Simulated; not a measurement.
# SiC3S2OH6, a composed functional: a self-consistent calculation at fixed positions

Program: an electronic-structure code (development build), plane waves with its own PAW datasets. The system is an isolated atom, molecule or cluster in a periodic box.

## Input

Lengths are in Å, energies in eV and positions fractional. Keys for the starting density, mixing and convergence are left out.

```yaml
crystal:
  lattice:
    - [12.014336, 0.0, 0.0]
    - [0.0, 11.556142, 0.0]
    - [0.0, 0.0, 13.543745]
  atoms:
    - { symbol: Si, position: [0.431293146, 0.542012221, 0.610254956] }
    - { symbol: C, position: [0.485099618, 0.576147074, 0.50683421] }
    - { symbol: C, position: [0.43518878, 0.526394602, 0.414322401] }
    - { symbol: C, position: [0.503041456, 0.43190705, 0.377483346] }
    - { symbol: S, position: [0.648415774, 0.433780639, 0.418149993] }
    - { symbol: S, position: [0.664204057, 0.612117487, 0.408135633] }
    - { symbol: O, position: [0.583037705, 0.650889943, 0.506137096] }
    - { symbol: H, position: [0.472574946, 0.592581513, 0.702123357] }
    - { symbol: H, position: [0.335795943, 0.473557296, 0.613064008] }
    - { symbol: H, position: [0.354058996, 0.501578741, 0.421554386] }
    - { symbol: H, position: [0.439736516, 0.587997309, 0.362491889] }
    - { symbol: H, position: [0.502537807, 0.420321876, 0.297876643] }
    - { symbol: H, position: [0.465328235, 0.349110057, 0.404571497] }
kpoints:
  mp_grid: { grid: [1, 1, 1], shift: [0.0, 0.0, 0.0] }
magnetization:
  spin_polarized: false
scf:
  occupations: { method: fermi_dirac }
  lower_state_search: "off"
hamiltonian:
  pseudopotentials: { kind: paw }
  xc: { exchange: { b88: 0.74, rpw86: 0.26 }, correlation: lyp }
basis:
  ecutwfc: 420
```

## Result

- Free energy: -3880.1819 eV per cell, -298.4755 eV per atom (its zero depends on the PAW datasets)
- Energy extrapolated to zero smearing: -3880.1819 eV per cell
- Valence electrons: 40
- k-points at the start of the run: 1
- Spin: not polarised

Electrons near each atom are the smooth valence density's integral over a sphere (radii in Å: Si 1.40, C 1.06, S 1.32, O 0.95, H 0.66). The spheres may overlap, only waves up to 11 Å⁻¹ are summed, and the values aren't ionic charges.

| Atom | Electrons |
|---|---|
| Si 1 | 4.51 |
| C 2 | 4.55 |
| C 3 | 4.99 |
| C 4 | 4.61 |
| S 5 | 5.55 |
| S 6 | 5.69 |
| O 7 | 5.79 |
| H 8 | 0.73 |
| H 9 | 0.78 |
| H 10 | 0.97 |
| H 11 | 1.01 |
| H 12 | 0.89 |
| H 13 | 0.85 |

Long-wave Fourier components of the smooth valence density, as its integral over the cell times exp(-iG·r), in electrons:

| h k l | d, Å | Re | Im |
|---|---|---|---|
| 0 0 1 | 13.544 | -32.3 | -8.93 |
| 1 0 0 | 12.014 | -30.8 | 6.87 |
| 0 1 0 | 11.556 | -32.1 | 7.65 |
| 1 0 1 | 8.988 | 29.5 | -0.06 |
| 1 0 -1 | 8.988 | 20.0 | -12.5 |
| 0 1 1 | 8.791 | 24.0 | 0.11 |
| 0 1 -1 | 8.791 | 27.3 | -14.6 |
| 1 1 0 | 8.329 | 22.0 | -9.93 |
| 1 -1 0 | 8.329 | 27.5 | 1.76 |
| 1 1 1 | 7.095 | -18.7 | 4.85 |
| 1 1 -1 | 7.095 | -15.3 | 14.1 |
| 1 -1 1 | 7.095 | -28.2 | -7.74 |
| 1 -1 -1 | 7.095 | -16.5 | 4.02 |
| 0 0 2 | 6.772 | 15.6 | 13.4 |

This state isn't known to be the ground state.
